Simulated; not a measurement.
# Ti4Si2O8, PBE +U: a self-consistent calculation at fixed positions

Program: an electronic-structure code (development build), plane waves with its own PAW datasets. The cell is a known structure type with other elements put in, at an estimated volume. It was generated, and needn't be a real material.

## Input

Lengths are in Å, energies in eV and positions fractional. Keys for the starting density, mixing and convergence are left out.

```yaml
crystal:
  lattice:
    - [0.0, 4.17327051, 4.17327051]
    - [4.17327051, 0.0, 4.17327051]
    - [4.17327051, 4.17327051, 0.0]
  atoms:
    - { symbol: Ti, position: [0.625, 0.625, 0.625], spin: 1.0 }
    - { symbol: Ti, position: [0.125, 0.625, 0.625], spin: 1.0 }
    - { symbol: Ti, position: [0.625, 0.625, 0.125], spin: -1.0 }
    - { symbol: Ti, position: [0.625, 0.125, 0.625], spin: -1.0 }
    - { symbol: Si, position: [0.0, 0.0, 0.0], spin: 0.0 }
    - { symbol: Si, position: [0.25, 0.25, 0.25], spin: 0.0 }
    - { symbol: O, position: [0.3687, 0.3687, 0.3687], spin: 0.0 }
    - { symbol: O, position: [0.3561, 0.8813, 0.8813], spin: 0.0 }
    - { symbol: O, position: [0.3687, 0.3687, 0.8939], spin: 0.0 }
    - { symbol: O, position: [0.8813, 0.3561, 0.8813], spin: 0.0 }
    - { symbol: O, position: [0.8939, 0.3687, 0.3687], spin: 0.0 }
    - { symbol: O, position: [0.8813, 0.8813, 0.8813], spin: 0.0 }
    - { symbol: O, position: [0.3687, 0.8939, 0.3687], spin: 0.0 }
    - { symbol: O, position: [0.8813, 0.8813, 0.3561], spin: 0.0 }
kpoints:
  mp_grid: { grid: [4, 4, 4], shift: [0.0, 0.0, 0.0] }
magnetization:
  spin_polarized: true
scf:
  occupations: { method: gaussian, width: 0.1174 }
hamiltonian:
  pseudopotentials: { kind: paw }
  xc: pbe
  hubbard:
    projectors: all-electron-ortho-atomic
    sites: [{ species: Ti, l: d, u_eff: 5.4 }]
basis:
  ecutwfc: 420
```

## Result

- Free energy: -15812.2177 eV per cell, -1129.4441 eV per atom (its zero depends on the PAW datasets)
- Energy extrapolated to zero smearing: -15812.2177 eV per cell
- Valence electrons: 104
- k-points at the start of the run: 36 (the crystal's symmetry wasn't imposed)
- Spin: collinear
- Total spin moment of the cell: about 0.0 μB

Electrons near each atom are the smooth valence density's integral over a sphere (radii in Å: Ti 1.40, Si 1.40, O 0.95). The spheres may overlap, only waves up to 11 Å⁻¹ are summed, and the values aren't ionic charges. The spin moments are the program's own, from other spheres that don't overlap.

| Atom | Electrons | Spin moment, μB |
|---|---|---|
| Ti 1 | 11.30 | 1.33 |
| Ti 2 | 11.29 | 1.32 |
| Ti 3 | 11.30 | -1.33 |
| Ti 4 | 11.29 | -1.32 |
| Si 5 | 5.86 | 0.00 |
| Si 6 | 5.86 | 0.00 |
| O 7 | 5.87 | 0.00 |
| O 8 | 5.86 | 0.01 |
| O 9 | 5.87 | 0.00 |
| O 10 | 5.86 | -0.01 |
| O 11 | 5.86 | 0.01 |
| O 12 | 5.87 | 0.00 |
| O 13 | 5.86 | -0.01 |
| O 14 | 5.87 | 0.00 |

Long-wave Fourier components of the smooth valence density, as its integral over the cell times exp(-iG·r), in electrons:

| h k l | d, Å | Re | Im |
|---|---|---|---|
| 0 0 1 | 4.819 | -9.53 | 9.53 |
| 0 1 0 | 4.819 | -9.53 | 9.53 |
| 1 0 0 | 4.819 | -9.53 | 9.53 |
| 1 1 1 | 4.819 | -9.53 | -9.53 |
| 1 1 0 | 4.173 | 0.00 | -0.05 |
| 0 1 -1 | 2.951 | 2.00 | 0.00 |
| 1 0 -1 | 2.951 | 1.95 | 0.00 |
| 1 1 2 | 2.951 | 2.04 | 0.00 |
| 1 2 1 | 2.951 | 1.95 | 0.00 |
| 1 -1 0 | 2.951 | 2.02 | 0.00 |
| 2 1 1 | 2.951 | 2.00 | 0.00 |
| 1 2 2 | 2.517 | 9.84 | -9.84 |
| 2 1 2 | 2.517 | 9.93 | -9.93 |
| 0 1 2 | 2.517 | 9.84 | 9.84 |

This state isn't known to be the ground state.
